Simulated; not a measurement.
# Pr2Lu2Se6, PBE: a self-consistent calculation at fixed positions

Program: an electronic-structure code (development build), plane waves with its own PAW datasets. The cell is disordered. It was generated, and needn't be a real material.

## Input

Lengths are in Å, energies in eV and positions fractional. Keys for the starting density, mixing and convergence are left out.

```yaml
crystal:
  lattice:
    - [7.733885, 0.144522, 0.016318]
    - [-0.100145, 6.098869, 0.282783]
    - [0.940755, 0.959394, 6.275804]
  atoms:
    - { symbol: Pr, position: [0.920857, 0.022327, 0.016779] }
    - { symbol: Pr, position: [0.177717, 0.395643, 0.401511] }
    - { symbol: Lu, position: [0.558389, 0.639592, 0.026637] }
    - { symbol: Lu, position: [0.527155, 0.164035, 0.689828] }
    - { symbol: Se, position: [0.7789, 0.546331, 0.423716] }
    - { symbol: Se, position: [0.863892, 0.929468, 0.532097] }
    - { symbol: Se, position: [0.233777, 0.441149, 0.889858] }
    - { symbol: Se, position: [0.307463, 0.010445, 0.142234] }
    - { symbol: Se, position: [0.918365, 0.541623, 0.785339] }
    - { symbol: Se, position: [0.202013, 0.867327, 0.563656] }
kpoints:
  mp_grid: { grid: [3, 3, 3], shift: [0.0, 0.0, 0.5] }
magnetization:
  spin_polarized: false
scf:
  occupations: { method: fermi_dirac }
  lower_state_search: "off"
hamiltonian:
  pseudopotentials: { kind: paw }
  xc: pbe
basis:
  ecutwfc: 420
```

## Result

- Free energy: -76152.4810 eV per cell, -7615.2481 eV per atom (its zero depends on the PAW datasets)
- Energy extrapolated to zero smearing: -76151.8847 eV per cell
- Valence electrons: 172
- k-points at the start of the run: 14
- Spin: not polarised

Electrons near each atom are the smooth valence density's integral over a sphere (radii in Å: Pr 1.40, Lu 1.40, Se 1.40). The spheres may overlap, only waves up to 11 Å⁻¹ are summed, and the values aren't ionic charges.

| Atom | Electrons |
|---|---|
| Pr 1 | 10.31 |
| Pr 2 | 10.38 |
| Lu 3 | 22.67 |
| Lu 4 | 22.67 |
| Se 5 | 14.93 |
| Se 6 | 15.00 |
| Se 7 | 14.98 |
| Se 8 | 14.93 |
| Se 9 | 15.02 |
| Se 10 | 14.94 |

Long-wave Fourier components of the smooth valence density, as its integral over the cell times exp(-iG·r), in electrons:

| h k l | d, Å | Re | Im |
|---|---|---|---|
| 1 0 0 | 7.643 | -3.65 | -2.25 |
| 0 0 1 | 6.223 | -1.36 | 23.9 |
| 0 1 0 | 5.990 | -4.77 | 8.91 |
| 1 0 1 | 5.236 | -26.5 | -10.7 |
| 0 1 1 | 4.807 | -3.84 | -0.17 |
| 1 -1 0 | 4.779 | 10.4 | -20.6 |
| 1 1 0 | 4.653 | -15.5 | -1.81 |
| 1 0 -1 | 4.499 | -16.0 | -9.52 |
| 1 1 1 | 4.259 | -34.7 | -30.1 |
| 0 1 -1 | 3.950 | -26.9 | 7.16 |
| 1 -1 -1 | 3.903 | 9.00 | 49.9 |
| 2 0 0 | 3.822 | -6.86 | 7.14 |
| 1 -1 1 | 3.687 | 25.8 | 8.19 |
| 2 0 1 | 3.506 | 22.7 | 18.8 |

This state isn't known to be the ground state.
